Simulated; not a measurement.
# Tl2Se4In2, r2SCAN: a self-consistent calculation at fixed positions

Program: an electronic-structure code (development build), plane waves with its own PAW datasets. The cell is a known structure type with other elements put in, at an estimated volume. It was generated, and needn't be a real material.

## Input

Lengths are in Å, energies in eV and positions fractional. Keys for the starting density, mixing and convergence are left out.

```yaml
crystal:
  lattice:
    - [3.962117, 0.0, 0.0]
    - [-1.981059, 3.431297, 0.0]
    - [0.0, 0.0, 15.505293]
  atoms:
    - { symbol: Tl, position: [0.3333, 0.6667, 0.5] }
    - { symbol: Se, position: [0.0, 0.0, 0.333] }
    - { symbol: Se, position: [0.0, 0.0, 0.667] }
    - { symbol: Se, position: [0.3333, 0.6667, 0.167] }
    - { symbol: Se, position: [0.3334, 0.6667, 0.833] }
    - { symbol: Tl, position: [0.0, 0.0, 0.0] }
    - { symbol: In, position: [0.6667, 0.3333, 0.25] }
    - { symbol: In, position: [0.6666, 0.3333, 0.75] }
kpoints:
  mp_grid: { grid: [5, 5, 2], shift: [0.0, 0.0, 0.0] }
magnetization:
  spin_polarized: false
scf:
  occupations: { method: cold, width: 0.0424 }
  lower_state_search: "off"
hamiltonian:
  pseudopotentials: { kind: paw }
  xc: r2scan
basis:
  ecutwfc: 500
```

## Result

- Free energy: -56057.2038 eV per cell, -7007.1505 eV per atom (its zero depends on the PAW datasets)
- Energy extrapolated to zero smearing: -56057.2038 eV per cell
- Valence electrons: 116
- k-points at the start of the run: 26
- Spin: not polarised

Electrons near each atom are the smooth valence density's integral over a sphere (radii in Å: Tl 1.40, Se 1.40, In 1.40). The spheres may overlap, only waves up to 11 Å⁻¹ are summed, and the values aren't ionic charges.

| Atom | Electrons |
|---|---|
| Tl 1 | 11.14 |
| Se 2 | 15.16 |
| Se 3 | 15.16 |
| Se 4 | 15.16 |
| Se 5 | 15.16 |
| Tl 6 | 11.14 |
| In 7 | 11.59 |
| In 8 | 11.59 |

Long-wave Fourier components of the smooth valence density, as the integral over the cell of the density times exp(-iG·r), in electrons:

| h k l | d, Å | Re | Im |
|---|---|---|---|
| 0 0 2 | 7.753 | -30.6 | 0.00 |
| 0 0 4 | 3.876 | 10.4 | 0.00 |
| 0 1 0 | 3.431 | 7.48 | 12.9 |
| 1 -1 0 | 3.431 | 7.46 | 12.9 |
| 1 0 0 | 3.431 | 7.46 | -12.9 |
| 0 1 1 | 3.350 | -5.99 | 3.46 |
| 0 1 -1 | 3.350 | -5.99 | 3.46 |
| 1 -1 1 | 3.350 | -5.99 | 3.47 |
| 1 -1 -1 | 3.350 | -5.99 | 3.45 |
| 1 0 1 | 3.350 | -5.99 | -3.47 |
| 1 0 -1 | 3.350 | -5.99 | -3.45 |
| 0 1 2 | 3.138 | 5.79 | 10.0 |
| 0 1 -2 | 3.138 | 5.79 | 10.0 |
| 1 -1 2 | 3.138 | 5.79 | 10.0 |

This state isn't known to be the ground state.
